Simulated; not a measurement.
# YPd2Sn, BLYP: a self-consistent calculation at fixed positions

Program: an electronic-structure code (development build), plane waves with its own PAW datasets. The cell is strained, with displaced atoms. It was generated, and needn't be a real material.

## Input

Lengths are in Å, energies in eV and positions fractional. Keys for the starting density, mixing and convergence are left out.

```yaml
crystal:
  lattice:
    - [0.035341, 3.338394, 3.370152]
    - [3.418616, 0.005566, 3.399927]
    - [3.371785, 3.321338, 0.052397]
  atoms:
    - { symbol: "Y", position: [0.492338, 0.500645, 0.45711] }
    - { symbol: Pd, position: [0.387358, 0.221693, 0.187564] }
    - { symbol: Pd, position: [0.734305, 0.781442, 0.746794] }
    - { symbol: Sn, position: [0.028441, 0.000408, 0.948156] }
kpoints:
  mp_grid: { grid: [5, 5, 5], shift: [0.5, 0.0, 0.0] }
magnetization:
  spin_polarized: false
scf:
  occupations: { method: fermi_dirac, width: 0.1309 }
  lower_state_search: "off"
hamiltonian:
  pseudopotentials: { kind: paw }
  xc: blyp
basis:
  ecutwfc: 420
```

## Result

- Free energy: -23879.3459 eV per cell, -5969.8365 eV per atom (its zero depends on the PAW datasets)
- Energy extrapolated to zero smearing: -23879.2911 eV per cell
- Valence electrons: 61
- k-points at the start of the run: 63
- Spin: not polarised

Electrons near each atom are the smooth valence density's integral over a sphere (radii in Å: Y 1.40, Pd 1.40, Sn 1.40). The spheres may overlap, only waves up to 11 Å⁻¹ are summed, and the values aren't ionic charges.

| Atom | Electrons |
|---|---|
| Y 1 | 9.10 |
| Pd 2 | 17.53 |
| Pd 3 | 17.45 |
| Sn 4 | 12.47 |

Long-wave Fourier components of the smooth valence density, as the integral over the cell of the density times exp(-iG·r), in electrons:

| h k l | d, Å | Re | Im |
|---|---|---|---|
| 1 1 1 | 3.909 | 6.24 | -1.26 |
| 0 1 0 | 3.900 | 8.27 | -0.04 |
| 1 0 0 | 3.855 | -8.92 | 2.67 |
| 0 0 1 | 3.829 | 7.80 | 2.40 |
| 0 1 1 | 3.377 | -8.96 | -0.20 |
| 1 1 0 | 3.358 | -7.70 | 7.98 |
| 1 0 1 | 3.327 | -9.38 | 7.42 |
| 1 2 1 | 2.411 | 28.7 | -1.59 |
| 1 -1 0 | 2.374 | 23.8 | -6.27 |
| 2 1 1 | 2.372 | 23.0 | -7.22 |
| 1 1 2 | 2.366 | 27.3 | 5.33 |
| 0 1 -1 | 2.355 | 27.7 | -7.02 |
| 1 0 -1 | 2.353 | 21.3 | -12.0 |
| 0 2 1 | 2.047 | -5.83 | -0.59 |

This state isn't known to be the ground state.
